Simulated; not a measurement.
# IrCu3N, a composed functional: a self-consistent calculation at fixed positions

Program: an electronic-structure code (development build), plane waves with its own PAW datasets. The cell is a known structure type with other elements put in, at an estimated volume. It was generated, and needn't be a real material.

## Input

Lengths are in Å, energies in eV and positions fractional. Keys for the starting density, mixing and convergence are left out.

```yaml
crystal:
  lattice:
    - [3.841857, 0.0, 0.0]
    - [0.0, 3.841857, 0.0]
    - [0.0, 0.0, 3.841857]
  atoms:
    - { symbol: Ir, position: [0.0, 0.0, 0.0], spin: 1.0 }
    - { symbol: Cu, position: [0.0, 0.5, 0.5], spin: 1.0 }
    - { symbol: Cu, position: [0.5, 0.0, 0.5], spin: 1.0 }
    - { symbol: Cu, position: [0.5, 0.5, 0.0], spin: 1.0 }
    - { symbol: "N", position: [0.5, 0.5, 0.5] }
kpoints:
  mp_grid: { grid: [5, 5, 5], shift: [0, 0, 0] }
magnetization:
  spin_polarized: true
scf:
  occupations: { method: fermi_dirac }
hamiltonian:
  pseudopotentials: { kind: paw }
  xc: { preset: r2scan0, exx: 0.394 }
basis:
  ecutwfc: 500
```

## Result

- Free energy: -32207.7320 eV per cell, -6441.5464 eV per atom (its zero depends on the PAW datasets)
- Energy extrapolated to zero smearing: -32207.7303 eV per cell
- Valence electrons: 79
- k-points at the start of the run: 10
- Spin: collinear
- Total spin moment of the cell: about 1.0 μB

Electrons near each atom are the smooth valence density's integral over a sphere (radii in Å: Ir 1.40, Cu 1.40, N 1.02). The spheres may overlap, only waves up to 11 Å⁻¹ are summed, and the values aren't ionic charges. The spin moments are the program's own, from other spheres that don't overlap.

| Atom | Electrons | Spin moment, μB |
|---|---|---|
| Ir 1 | 15.92 | 1.02 |
| Cu 2 | 19.30 | 0.03 |
| Cu 3 | 19.29 | 0.07 |
| Cu 4 | 19.30 | 0.03 |
| N 5 | 5.04 | 0.01 |

Long-wave Fourier components of the smooth valence density, as its integral over the cell times exp(-iG·r), in electrons:

| h k l | d, Å | Re | Im |
|---|---|---|---|
| 0 0 1 | 3.842 | -7.74 | 0.00 |
| 0 1 0 | 3.842 | -7.73 | 0.00 |
| 1 0 0 | 3.842 | -7.74 | 0.00 |
| 0 1 1 | 2.717 | -1.85 | 0.00 |
| 0 1 -1 | 2.717 | -1.85 | 0.00 |
| 1 0 1 | 2.717 | -1.89 | 0.00 |
| 1 0 -1 | 2.717 | -1.89 | 0.00 |
| 1 1 0 | 2.717 | -1.85 | 0.00 |
| 1 -1 0 | 2.717 | -1.85 | 0.00 |
| 1 1 1 | 2.218 | 41.4 | 0.00 |
| 1 1 -1 | 2.218 | 41.4 | 0.00 |
| 1 -1 1 | 2.218 | 41.4 | 0.00 |
| 1 -1 -1 | 2.218 | 41.4 | 0.00 |
| 0 0 2 | 1.921 | 40.4 | 0.00 |

This state isn't known to be the ground state.
